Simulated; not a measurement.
# Ge2Cd2Ba, r2SCAN: a self-consistent calculation at fixed positions

Program: an electronic-structure code (development build), plane waves with its own PAW datasets. The cell matches entry 1563694 of the Crystallography Open Database, at 1.030 times its volume per atom.

## Input

Lengths are in Å, energies in eV and positions fractional. Keys for the starting density, mixing and convergence are left out.

```yaml
crystal:
  lattice:
    - [0.0, 4.724298, 0.0]
    - [4.724298, 0.0, 0.0]
    - [2.362149, 2.362149, -5.77661]
  atoms:
    - { symbol: Ge, position: [0.38734, 0.38734, 0.22532] }
    - { symbol: Ge, position: [0.61266, 0.61266, 0.77468] }
    - { symbol: Cd, position: [0.75, 0.25, 0.5] }
    - { symbol: Cd, position: [0.25, 0.75, 0.5] }
    - { symbol: Ba, position: [0.0, 0.0, 0.0] }
kpoints:
  mp_grid: { grid: [4, 4, 3], shift: [0.0, 0.0, 0.5] }
magnetization:
  spin_polarized: false
scf:
  occupations: { method: fermi_dirac }
  lower_state_search: "off"
hamiltonian:
  pseudopotentials: { kind: paw }
  xc: r2scan
basis:
  ecutwfc: 500
```

## Result

- Free energy: -31108.6950 eV per cell, -6221.7390 eV per atom (its zero depends on the PAW datasets)
- Energy extrapolated to zero smearing: -31108.6664 eV per cell
- Valence electrons: 78
- k-points at the start of the run: 17
- Spin: not polarised

Electrons near each atom are the smooth valence density's integral over a sphere (radii in Å: Ge 1.40, Cd 1.40, Ba 1.40). The spheres may overlap, only waves up to 11 Å⁻¹ are summed, and the values aren't ionic charges.

| Atom | Electrons |
|---|---|
| Ge 1 | 12.89 |
| Ge 2 | 12.89 |
| Cd 3 | 18.75 |
| Cd 4 | 18.75 |
| Ba 5 | 7.33 |

Long-wave Fourier components of the smooth valence density, as its integral over the cell times exp(-iG·r), in electrons:

| h k l | d, Å | Re | Im |
|---|---|---|---|
| 0 0 1 | 5.777 | -24.5 | 0.00 |
| 0 1 0 | 4.373 | -11.9 | 0.00 |
| 0 1 1 | 4.373 | -11.9 | 0.00 |
| 1 0 0 | 4.373 | -11.9 | 0.00 |
| 1 0 1 | 4.373 | -11.9 | 0.00 |
| 1 1 1 | 3.341 | -4.29 | 0.00 |
| 1 -1 0 | 3.341 | -4.29 | 0.00 |
| 0 1 2 | 2.985 | 13.6 | 0.00 |
| 0 1 -1 | 2.985 | 13.6 | 0.00 |
| 1 0 2 | 2.985 | 13.6 | 0.00 |
| 1 0 -1 | 2.985 | 13.6 | 0.00 |
| 1 1 0 | 2.892 | 32.3 | 0.00 |
| 1 1 2 | 2.892 | 32.3 | 0.00 |
| 1 -1 1 | 2.892 | 32.3 | 0.00 |

This state isn't known to be the ground state.
